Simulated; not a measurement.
# Ni4In4S4, PBEsol: a self-consistent calculation at fixed positions

Program: an electronic-structure code (development build), plane waves with its own PAW datasets. The cell is a known structure type with other elements put in, at an estimated volume. It was generated, and needn't be a real material.

## Input

Lengths are in Å, energies in eV and positions fractional. Keys for the starting density, mixing and convergence are left out.

```yaml
crystal:
  lattice:
    - [5.752172, 0.0, 0.0]
    - [0.0, 5.752172, 0.0]
    - [0.0, 0.0, 5.752172]
  atoms:
    - { symbol: Ni, position: [0.976, 0.976, 0.976] }
    - { symbol: Ni, position: [0.524, 0.024, 0.476] }
    - { symbol: Ni, position: [0.476, 0.524, 0.024] }
    - { symbol: Ni, position: [0.024, 0.476, 0.524] }
    - { symbol: In, position: [0.375, 0.125, 0.875] }
    - { symbol: In, position: [0.125, 0.875, 0.375] }
    - { symbol: In, position: [0.875, 0.375, 0.125] }
    - { symbol: In, position: [0.625, 0.625, 0.625] }
    - { symbol: S, position: [0.39, 0.39, 0.39] }
    - { symbol: S, position: [0.11, 0.61, 0.89] }
    - { symbol: S, position: [0.89, 0.11, 0.61] }
    - { symbol: S, position: [0.61, 0.89, 0.11] }
kpoints:
  mp_grid: { grid: [3, 3, 3], shift: [0.0, 0.0, 0.0] }
magnetization:
  spin_polarized: false
scf:
  occupations: { method: gaussian, width: 0.1488 }
  lower_state_search: "off"
hamiltonian:
  pseudopotentials: { kind: paw }
  xc: pbesol
basis:
  ecutwfc: 420
```

## Result

- Free energy: -48863.5020 eV per cell, -4071.9585 eV per atom (its zero depends on the PAW datasets)
- Energy extrapolated to zero smearing: -48863.4648 eV per cell
- Valence electrons: 148
- k-points at the start of the run: 4
- Spin: not polarised

Electrons near each atom are the smooth valence density's integral over a sphere (radii in Å: Ni 1.38, In 1.40, S 1.32). The spheres may overlap, only waves up to 11 Å⁻¹ are summed, and the values aren't ionic charges.

| Atom | Electrons |
|---|---|
| Ni 1 | 18.05 |
| Ni 2 | 18.05 |
| Ni 3 | 18.05 |
| Ni 4 | 18.05 |
| In 5 | 11.72 |
| In 6 | 11.72 |
| In 7 | 11.72 |
| In 8 | 11.72 |
| S 9 | 5.52 |
| S 10 | 5.52 |
| S 11 | 5.52 |
| S 12 | 5.52 |

Long-wave Fourier components of the smooth valence density, as its integral over the cell times exp(-iG·r), in electrons:

| h k l | d, Å | Re | Im |
|---|---|---|---|
| 0 1 1 | 4.067 | 0.00 | -2.27 |
| 0 1 -1 | 4.067 | 0.00 | -2.27 |
| 1 0 1 | 4.067 | 0.00 | -2.27 |
| 1 0 -1 | 4.067 | 0.00 | 2.27 |
| 1 1 0 | 4.067 | 0.00 | -2.27 |
| 1 -1 0 | 4.067 | 0.00 | -2.27 |
| 1 1 1 | 3.321 | 38.0 | -8.63 |
| 1 1 -1 | 3.321 | 38.0 | 8.63 |
| 1 -1 1 | 3.321 | 38.0 | 8.63 |
| 1 -1 -1 | 3.321 | 38.0 | -8.63 |
| 0 0 2 | 2.876 | 52.8 | 0.00 |
| 0 2 0 | 2.876 | 52.8 | 0.00 |
| 2 0 0 | 2.876 | 52.8 | 0.00 |
| 0 1 2 | 2.572 | 0.00 | 27.2 |

This state isn't known to be the ground state.
